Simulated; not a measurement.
# Sn4Hf4, a composed functional: a self-consistent calculation at fixed positions

Program: an electronic-structure code (development build), plane waves with its own PAW datasets. The cell matches entry 2310242 of the Crystallography Open Database, at 1.006 times its volume per atom.

## Input

Lengths are in Å, energies in eV and positions fractional. Keys for the starting density, mixing and convergence are left out.

```yaml
crystal:
  lattice:
    - [5.605156, 0.0, 0.0]
    - [0.0, 5.605156, 0.0]
    - [0.0, 0.0, 5.605156]
  atoms:
    - { symbol: Sn, position: [0.845, 0.845, 0.845] }
    - { symbol: Sn, position: [0.655, 0.155, 0.345] }
    - { symbol: Sn, position: [0.345, 0.655, 0.155] }
    - { symbol: Sn, position: [0.155, 0.345, 0.655] }
    - { symbol: Hf, position: [0.155, 0.155, 0.155] }
    - { symbol: Hf, position: [0.345, 0.845, 0.655] }
    - { symbol: Hf, position: [0.655, 0.345, 0.845] }
    - { symbol: Hf, position: [0.845, 0.655, 0.345] }
kpoints:
  mp_grid: { grid: [2, 2, 2], shift: [0, 0, 0] }
magnetization:
  spin_polarized: false
scf:
  occupations: { method: fermi_dirac }
hamiltonian:
  pseudopotentials: { kind: paw }
  xc:
    exchange: hjs_pbesol
    correlation: pbesol
    exx: { coeff: 0.267, omega: 0.199 }
basis:
  ecutwfc: 420
```

## Result

The hybrid ran on the mesh above. Its free energy and density were then corrected to a 3×3×3 mesh, by adding the change that a PBEsol run showed between the two meshes.

- Free energy: -86435.4912 eV per cell, -10804.4364 eV per atom (its zero depends on the PAW datasets)
- Valence electrons: 160
- k-points at the start of the run: 4
- Spin: not polarised

Electrons near each atom are the smooth valence density's integral over a sphere (radii in Å: Sn 1.40, Hf 1.40). The spheres may overlap, only waves up to 11 Å⁻¹ are summed, and the values aren't ionic charges.

| Atom | Electrons |
|---|---|
| Sn 1 | 12.46 |
| Sn 2 | 12.46 |
| Sn 3 | 12.46 |
| Sn 4 | 12.46 |
| Hf 5 | 23.88 |
| Hf 6 | 23.88 |
| Hf 7 | 23.88 |
| Hf 8 | 23.88 |

Long-wave Fourier components of the smooth valence density, as its integral over the cell times exp(-iG·r), in electrons:

| h k l | d, Å | Re | Im |
|---|---|---|---|
| 0 1 1 | 3.963 | 0.00 | -19.0 |
| 0 1 -1 | 3.963 | 0.00 | -19.0 |
| 1 0 1 | 3.963 | 0.00 | -19.0 |
| 1 0 -1 | 3.963 | 0.00 | 19.0 |
| 1 1 0 | 3.963 | 0.00 | -19.0 |
| 1 -1 0 | 3.963 | 0.00 | -19.0 |
| 1 1 1 | 3.236 | 19.0 | 21.3 |
| 1 1 -1 | 3.236 | 19.0 | -21.3 |
| 1 -1 1 | 3.236 | 19.0 | -21.3 |
| 1 -1 -1 | 3.236 | 19.0 | 21.3 |
| 0 0 2 | 2.803 | -35.5 | 0.00 |
| 0 2 0 | 2.803 | -35.5 | 0.00 |
| 2 0 0 | 2.803 | -35.5 | 0.00 |
| 0 1 2 | 2.507 | 0.00 | -17.2 |

This state isn't known to be the ground state.
